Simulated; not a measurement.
# K2Li2Se2, a composed functional: a self-consistent calculation at fixed positions

Program: an electronic-structure code (development build), plane waves with its own PAW datasets. The cell is a known structure type with other elements put in, at an estimated volume. It was generated, and needn't be a real material.

## Input

Lengths are in Å, energies in eV and positions fractional. Keys for the starting density, mixing and convergence are left out.

```yaml
crystal:
  lattice:
    - [2.701643, 4.679378, 0.0]
    - [-2.701643, 4.679378, 0.0]
    - [0.0, 0.0, 8.873896]
  atoms:
    - { symbol: K, position: [0.0, 0.0, 0.0] }
    - { symbol: K, position: [0.0, 0.0, 0.5] }
    - { symbol: Li, position: [0.6667, 0.6666, 0.25] }
    - { symbol: Li, position: [0.3334, 0.3333, 0.75] }
    - { symbol: Se, position: [0.3333, 0.3334, 0.25] }
    - { symbol: Se, position: [0.6666, 0.6667, 0.75] }
kpoints:
  mp_grid: { grid: [4, 4, 2], shift: [0.0, 0.0, 0.5] }
magnetization:
  spin_polarized: false
scf:
  occupations: { method: fermi_dirac }
  lower_state_search: "off"
hamiltonian:
  pseudopotentials: { kind: paw }
  xc: { exchange: r2scan, correlation: pbe }
basis:
  ecutwfc: 500
```

## Result

- Free energy: -14456.9652 eV per cell, -2409.4942 eV per atom (its zero depends on the PAW datasets)
- Energy extrapolated to zero smearing: -14456.9652 eV per cell
- Valence electrons: 56
- k-points at the start of the run: 7
- Spin: not polarised

Electrons near each atom are the smooth valence density's integral over a sphere (radii in Å: K 1.40, Li 1.40, Se 1.40). The spheres may overlap, only waves up to 11 Å⁻¹ are summed, and the values aren't ionic charges.

| Atom | Electrons |
|---|---|
| K 1 | 7.77 |
| K 2 | 7.77 |
| Li 3 | 2.23 |
| Li 4 | 2.23 |
| Se 5 | 14.92 |
| Se 6 | 14.92 |

Long-wave Fourier components of the smooth valence density, as the integral over the cell of the density times exp(-iG·r), in electrons:

| h k l | d, Å | Re | Im |
|---|---|---|---|
| 0 1 0 | 4.679 | -2.48 | 0.00 |
| 1 0 0 | 4.679 | -2.48 | 0.00 |
| 1 1 0 | 4.679 | -2.47 | 0.00 |
| 0 0 2 | 4.437 | -18.0 | 0.00 |
| 0 1 1 | 4.139 | -19.2 | 0.01 |
| 0 1 -1 | 4.139 | 19.2 | -0.01 |
| 1 0 1 | 4.139 | -19.2 | -0.01 |
| 1 0 -1 | 4.139 | 19.2 | 0.01 |
| 1 1 1 | 4.139 | 19.2 | 0.00 |
| 1 1 -1 | 4.139 | -19.2 | 0.00 |
| 0 1 2 | 3.220 | 23.9 | 0.00 |
| 0 1 -2 | 3.220 | 23.9 | 0.00 |
| 1 0 2 | 3.220 | 23.9 | 0.00 |
| 1 0 -2 | 3.220 | 23.9 | 0.00 |

This state isn't known to be the ground state.
